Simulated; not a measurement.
# Y2Ni2O2P2, LDA: a self-consistent calculation at fixed positions

Program: an electronic-structure code (development build), plane waves with its own PAW datasets. The cell is a known structure type with other elements put in, then strained and with its atoms displaced. It was generated, and needn't be a real material.

## Input

Lengths are in Å, energies in eV and positions fractional. Keys for the starting density, mixing and convergence are left out.

```yaml
crystal:
  lattice:
    - [3.854157, -0.074702, 0.048902]
    - [-0.074702, 3.937001, 0.031018]
    - [0.097899, 0.062096, 8.121984]
  atoms:
    - { symbol: "Y", position: [0.268022, 0.253577, 0.144424] }
    - { symbol: "Y", position: [0.805443, 0.699456, 0.854529] }
    - { symbol: Ni, position: [0.726727, 0.270332, 0.49333], spin: 2, spin_axis: [1.0, 0.0, 0.0] }
    - { symbol: Ni, position: [0.247721, 0.780397, 0.488883], spin: 2, spin_axis: [-0.5, 0.86602, 0.0] }
    - { symbol: O, position: [0.743442, 0.235038, 0.010238] }
    - { symbol: O, position: [0.263228, 0.768571, 0.00251] }
    - { symbol: P, position: [0.298807, 0.26159, 0.631439] }
    - { symbol: P, position: [0.750455, 0.773522, 0.348787] }
kpoints:
  mp_grid: { grid: [5, 5, 3], shift: [0.5, 0.5, 0.5] }
magnetization:
  noncollinear: true
  spin_orbit: false
scf:
  occupations: { method: gaussian, width: 0.0203 }
hamiltonian:
  pseudopotentials: { kind: paw }
  xc: lda
basis:
  ecutwfc: 420
```

## Result

- Free energy: -21610.4785 eV per cell, -2701.3098 eV per atom (its zero depends on the PAW datasets)
- Energy extrapolated to zero smearing: -21610.4779 eV per cell
- Valence electrons: 80
- k-points at the start of the run: 38
- Spin: spinor wavefunctions, with every site's spin moment under 0.01 μB

Electrons near each atom are the smooth valence density's integral over a sphere (radii in Å: Y 1.40, Ni 1.38, O 0.95, P 1.39). The spheres may overlap, only waves up to 11 Å⁻¹ are summed, and the values aren't ionic charges.

| Atom | Electrons |
|---|---|
| Y 1 | 9.01 |
| Y 2 | 8.93 |
| Ni 3 | 18.19 |
| Ni 4 | 18.05 |
| O 5 | 5.70 |
| O 6 | 5.69 |
| P 7 | 5.05 |
| P 8 | 4.79 |

Long-wave Fourier components of the smooth valence density, as its integral over the cell times exp(-iG·r), in electrons:

| h k l | d, Å | Re | Im |
|---|---|---|---|
| 0 0 1 | 8.119 | -16.4 | -2.71 |
| 0 0 2 | 4.060 | 36.2 | 2.36 |
| 0 1 0 | 3.934 | -0.04 | -0.55 |
| 1 0 0 | 3.851 | -1.92 | -0.40 |
| 0 1 1 | 3.563 | -6.94 | -1.85 |
| 0 1 -1 | 3.518 | 4.43 | 2.20 |
| 1 0 1 | 3.514 | -3.30 | 1.83 |
| 1 0 -1 | 3.446 | 8.53 | -1.72 |
| 0 1 2 | 2.849 | -11.4 | -1.45 |
| 1 0 2 | 2.830 | -13.5 | 2.09 |
| 1 -1 0 | 2.807 | -22.6 | -9.82 |
| 0 1 -2 | 2.803 | 15.3 | 0.36 |
| 1 0 -2 | 2.760 | 7.93 | -2.84 |
| 0 0 3 | 2.706 | -23.1 | -4.92 |

This state isn't known to be the ground state.
